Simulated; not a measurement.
# Hg2Br2S2Cl, PBE: a self-consistent calculation at fixed positions

Program: an electronic-structure code (development build), plane waves with its own PAW datasets. The cell is a crystal's, with a point defect. It was generated, and needn't be a real material.

## Input

Lengths are in Å, energies in eV and positions fractional. Keys for the starting density, mixing and convergence are left out.

```yaml
crystal:
  lattice:
    - [6.494129, 0.05413, -0.128678]
    - [0.0371, 4.680748, 0.037264]
    - [-0.391041, 0.074319, 8.8065]
  atoms:
    - { symbol: Hg, position: [0.045185, 0.183216, 0.221692] }
    - { symbol: Hg, position: [0.99008, 0.801893, 0.753399] }
    - { symbol: Br, position: [0.700702, 0.305817, 0.982044] }
    - { symbol: Br, position: [0.301097, 0.778119, 0.997034] }
    - { symbol: S, position: [0.342997, 0.218683, 0.38551] }
    - { symbol: S, position: [0.695821, 0.754183, 0.644187] }
    - { symbol: Cl, position: [0.721844, 0.75967, 0.309932] }
kpoints:
  mp_grid: { grid: [3, 4, 2], shift: [0.5, 0.0, 0.0] }
magnetization:
  spin_polarized: false
scf:
  occupations: { method: fermi_dirac }
  lower_state_search: "off"
hamiltonian:
  pseudopotentials: { kind: paw }
  xc: pbe
total_charge: -1
basis:
  ecutwfc: 420
```

## Result

- Free energy: -36072.1383 eV per cell, -5153.1626 eV per atom (its zero depends on the PAW datasets)
- Energy extrapolated to zero smearing: -36071.9981 eV per cell
- Valence electrons: 74
- k-points at the start of the run: 14
- Spin: not polarised

Electrons near each atom are the smooth valence density's integral over a sphere (radii in Å: Hg 1.40, Br 1.40, S 1.32, Cl 1.28). The spheres may overlap, only waves up to 11 Å⁻¹ are summed, and the values aren't ionic charges.

| Atom | Electrons |
|---|---|
| Hg 1 | 18.47 |
| Hg 2 | 18.71 |
| Br 3 | 5.94 |
| Br 4 | 5.97 |
| S 5 | 5.08 |
| S 6 | 5.35 |
| Cl 7 | 6.04 |

Long-wave Fourier components of the smooth valence density, as its integral over the cell times exp(-iG·r), in electrons:

| h k l | d, Å | Re | Im |
|---|---|---|---|
| 0 0 1 | 8.796 | 6.49 | -4.32 |
| 1 0 0 | 6.481 | 25.5 | 2.75 |
| 1 0 -1 | 5.386 | 10.3 | -4.72 |
| 1 0 1 | 5.064 | -3.81 | -0.59 |
| 0 1 0 | 4.680 | 12.2 | 6.04 |
| 0 0 2 | 4.398 | -25.3 | 0.09 |
| 0 1 1 | 4.161 | -29.1 | -5.32 |
| 0 1 -1 | 4.102 | 28.4 | -1.19 |
| 1 1 0 | 3.825 | 2.07 | -2.71 |
| 1 -1 0 | 3.764 | 17.9 | -4.49 |
| 1 0 -2 | 3.753 | -30.2 | 4.17 |
| 1 1 -1 | 3.539 | 39.0 | -9.94 |
| 1 0 2 | 3.535 | -27.2 | -7.16 |
| 1 -1 -1 | 3.526 | -32.1 | 7.62 |

This state isn't known to be the ground state.
